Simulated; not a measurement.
# Pt2, PBE: a self-consistent calculation at fixed positions

Program: an electronic-structure code (development build), plane waves with its own PAW datasets. The system is an isolated atom, molecule or cluster in a periodic box.

## Input

Lengths are in Å, energies in eV and positions fractional. Keys for the starting density, mixing and convergence are left out.

```yaml
crystal:
  lattice:
    - [9.491041, 0.0, 0.0]
    - [0.0, 7.557152, 0.0]
    - [0.0, 0.0, 7.637377]
  atoms:
    - { symbol: Pt, position: [0.776119, 0.470006, 0.709154] }
    - { symbol: Pt, position: [0.62862, 0.742949, 0.513418] }
kpoints:
  mp_grid: { grid: [1, 1, 1], shift: [0.0, 0.0, 0.0] }
magnetization:
  spin_polarized: false
scf:
  occupations: { method: fermi_dirac }
  lower_state_search: "off"
hamiltonian:
  pseudopotentials: { kind: paw }
  xc: pbe
basis:
  ecutwfc: 420
```

## Result

- Free energy: -25037.4472 eV per cell, -12518.7236 eV per atom (its zero depends on the PAW datasets)
- Energy extrapolated to zero smearing: -25037.1732 eV per cell
- Valence electrons: 36
- k-points at the start of the run: 1
- Spin: not polarised

Electrons near each atom are the smooth valence density's integral over a sphere (radii in Å: Pt 1.40). The spheres may overlap, only waves up to 11 Å⁻¹ are summed, and the values aren't ionic charges.

| Atom | Electrons |
|---|---|
| Pt 1 | 16.45 |
| Pt 2 | 16.45 |

Long-wave Fourier components of the smooth valence density, as its integral over the cell times exp(-iG·r), in electrons:

| h k l | d, Å | Re | Im |
|---|---|---|---|
| 1 0 0 | 9.491 | -8.98 | 29.1 |
| 0 0 1 | 7.637 | -20.7 | 17.4 |
| 0 1 0 | 7.557 | -17.0 | 13.4 |
| 1 0 1 | 5.950 | -5.84 | -13.8 |
| 1 0 -1 | 5.950 | 25.9 | -16.7 |
| 1 1 0 | 5.912 | -10.4 | -26.8 |
| 1 -1 0 | 5.912 | 6.59 | -4.53 |
| 0 1 1 | 5.372 | 5.90 | -28.7 |
| 0 1 -1 | 5.372 | 3.26 | 0.10 |
| 2 0 0 | 4.745 | -14.5 | -9.86 |
| 1 1 1 | 4.675 | 24.5 | 13.4 |
| 1 1 -1 | 4.675 | -5.00 | 14.6 |
| 1 -1 1 | 4.675 | 2.66 | -9.66 |
| 1 -1 -1 | 4.675 | -21.8 | -2.12 |

This state isn't known to be the ground state.
